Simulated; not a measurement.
# K4Se4Co2, r2SCAN: a self-consistent calculation at fixed positions

Program: an electronic-structure code (development build), plane waves with its own PAW datasets. The cell is a known structure type with other elements put in, at an estimated volume. It was generated, and needn't be a real material.

## Input

Lengths are in Å, energies in eV and positions fractional. Keys for the starting density, mixing and convergence are left out.

```yaml
crystal:
  lattice:
    - [0.0, 0.0, 6.398075]
    - [7.119349, 0.0, 0.0]
    - [3.559674, 6.553556, -3.199038]
  atoms:
    - { symbol: K, position: [0.14639, 0.19291, 0.29278] }
    - { symbol: K, position: [0.85361, 0.80709, 0.70722] }
    - { symbol: K, position: [0.35361, 0.48569, 0.70722] }
    - { symbol: K, position: [0.64639, 0.51431, 0.29278] }
    - { symbol: Se, position: [0.89408, 0.30419, 0.78816] }
    - { symbol: Se, position: [0.10592, 0.69581, 0.21184] }
    - { symbol: Se, position: [0.60592, 0.09235, 0.21184] }
    - { symbol: Se, position: [0.39408, 0.90765, 0.78816] }
    - { symbol: Co, position: [0.25, 0.0, 0.0] }
    - { symbol: Co, position: [0.75, 0.0, 0.0] }
kpoints:
  mp_grid: { grid: [3, 3, 3], shift: [0.0, 0.0, 0.5] }
magnetization:
  spin_polarized: false
scf:
  occupations: { method: fermi_dirac, width: 0.098 }
  lower_state_search: "off"
hamiltonian:
  pseudopotentials: { kind: paw }
  xc: r2scan
total_charge: -1
basis:
  ecutwfc: 500
```

## Result

- Free energy: -38346.1427 eV per cell, -3834.6143 eV per atom (its zero depends on the PAW datasets)
- Energy extrapolated to zero smearing: -38345.9303 eV per cell
- Valence electrons: 135
- k-points at the start of the run: 8
- Spin: not polarised

Electrons near each atom are the smooth valence density's integral over a sphere (radii in Å: K 1.40, Se 1.40, Co 1.39). The spheres may overlap, only waves up to 11 Å⁻¹ are summed, and the values aren't ionic charges.

| Atom | Electrons |
|---|---|
| K 1 | 7.83 |
| K 2 | 7.83 |
| K 3 | 7.83 |
| K 4 | 7.83 |
| Se 5 | 15.09 |
| Se 6 | 15.09 |
| Se 7 | 15.09 |
| Se 8 | 15.09 |
| Co 9 | 16.35 |
| Co 10 | 16.35 |

Long-wave Fourier components of the smooth valence density, as its integral over the cell times exp(-iG·r), in electrons:

| h k l | d, Å | Re | Im |
|---|---|---|---|
| 0 0 1 | 6.554 | 37.6 | 0.00 |
| 0 1 0 | 6.256 | 36.4 | 0.00 |
| 0 1 1 | 6.256 | 36.4 | 0.00 |
| 1 1 1 | 3.851 | 26.6 | 0.00 |
| 1 1 -1 | 3.851 | -26.6 | 0.00 |
| 1 -1 0 | 3.851 | -26.6 | 0.00 |
| 1 -1 -2 | 3.851 | 26.6 | 0.00 |
| 0 1 2 | 3.724 | 32.6 | 0.00 |
| 0 1 -1 | 3.724 | 32.6 | 0.00 |
| 0 2 1 | 3.560 | -21.6 | 0.00 |
| 0 0 2 | 3.277 | -33.5 | 0.00 |
| 2 0 -1 | 3.199 | 41.0 | 0.00 |
| 0 2 0 | 3.128 | 19.5 | 0.00 |
| 0 2 2 | 3.128 | 19.5 | 0.00 |

This state isn't known to be the ground state.
